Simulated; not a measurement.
# GeBr4, a composed functional: a self-consistent calculation at fixed positions

Program: an electronic-structure code (development build), plane waves with its own PAW datasets. The cell is a known structure type with other elements put in, at an estimated volume. It was generated, and needn't be a real material.

## Input

Lengths are in Å, energies in eV and positions fractional. Keys for the starting density, mixing and convergence are left out.

```yaml
crystal:
  lattice:
    - [5.437923, 0.0, 0.0]
    - [0.0, 5.437923, 0.0]
    - [0.0, 0.0, 5.437923]
  atoms:
    - { symbol: Ge, position: [0.0, 0.0, 0.0] }
    - { symbol: Br, position: [0.25, 0.25, 0.25] }
    - { symbol: Br, position: [0.75, 0.75, 0.25] }
    - { symbol: Br, position: [0.25, 0.75, 0.75] }
    - { symbol: Br, position: [0.75, 0.25, 0.75] }
kpoints:
  mp_grid: { grid: [4, 4, 4], shift: [0.0, 0.0, 0.0] }
magnetization:
  spin_polarized: false
scf:
  occupations: { method: gaussian, width: 0.0186 }
  lower_state_search: "off"
hamiltonian:
  pseudopotentials: { kind: paw }
  xc: { exchange: { b88: 0.58, pbe: 0.42 }, correlation: pbe }
basis:
  ecutwfc: 420
```

## Result

- Free energy: -15463.4041 eV per cell, -3092.6808 eV per atom (its zero depends on the PAW datasets)
- Energy extrapolated to zero smearing: -15463.4041 eV per cell
- Valence electrons: 42
- k-points at the start of the run: 10
- Spin: not polarised

Electrons near each atom are the smooth valence density's integral over a sphere (radii in Å: Ge 1.40, Br 1.40). The spheres may overlap, only waves up to 11 Å⁻¹ are summed, and the values aren't ionic charges.

| Atom | Electrons |
|---|---|
| Ge 1 | 13.04 |
| Br 2 | 6.04 |
| Br 3 | 6.04 |
| Br 4 | 6.04 |
| Br 5 | 6.04 |

Long-wave Fourier components of the smooth valence density, as its integral over the cell times exp(-iG·r), in electrons:

| h k l | d, Å | Re | Im |
|---|---|---|---|
| 0 0 1 | 5.438 | 12.1 | 0.00 |
| 0 1 0 | 5.438 | 12.1 | 0.00 |
| 1 0 0 | 5.438 | 12.1 | 0.00 |
| 0 1 1 | 3.845 | 10.5 | 0.00 |
| 0 1 -1 | 3.845 | 10.5 | 0.00 |
| 1 0 1 | 3.845 | 10.5 | 0.00 |
| 1 0 -1 | 3.845 | 10.5 | 0.00 |
| 1 1 0 | 3.845 | 10.5 | 0.00 |
| 1 -1 0 | 3.845 | 10.5 | 0.00 |
| 1 1 1 | 3.140 | 9.81 | 12.3 |
| 1 1 -1 | 3.140 | 9.81 | -12.3 |
| 1 -1 1 | 3.140 | 9.81 | -12.3 |
| 1 -1 -1 | 3.140 | 9.81 | 12.3 |
| 0 0 2 | 2.719 | -0.18 | 0.00 |

This state isn't known to be the ground state.
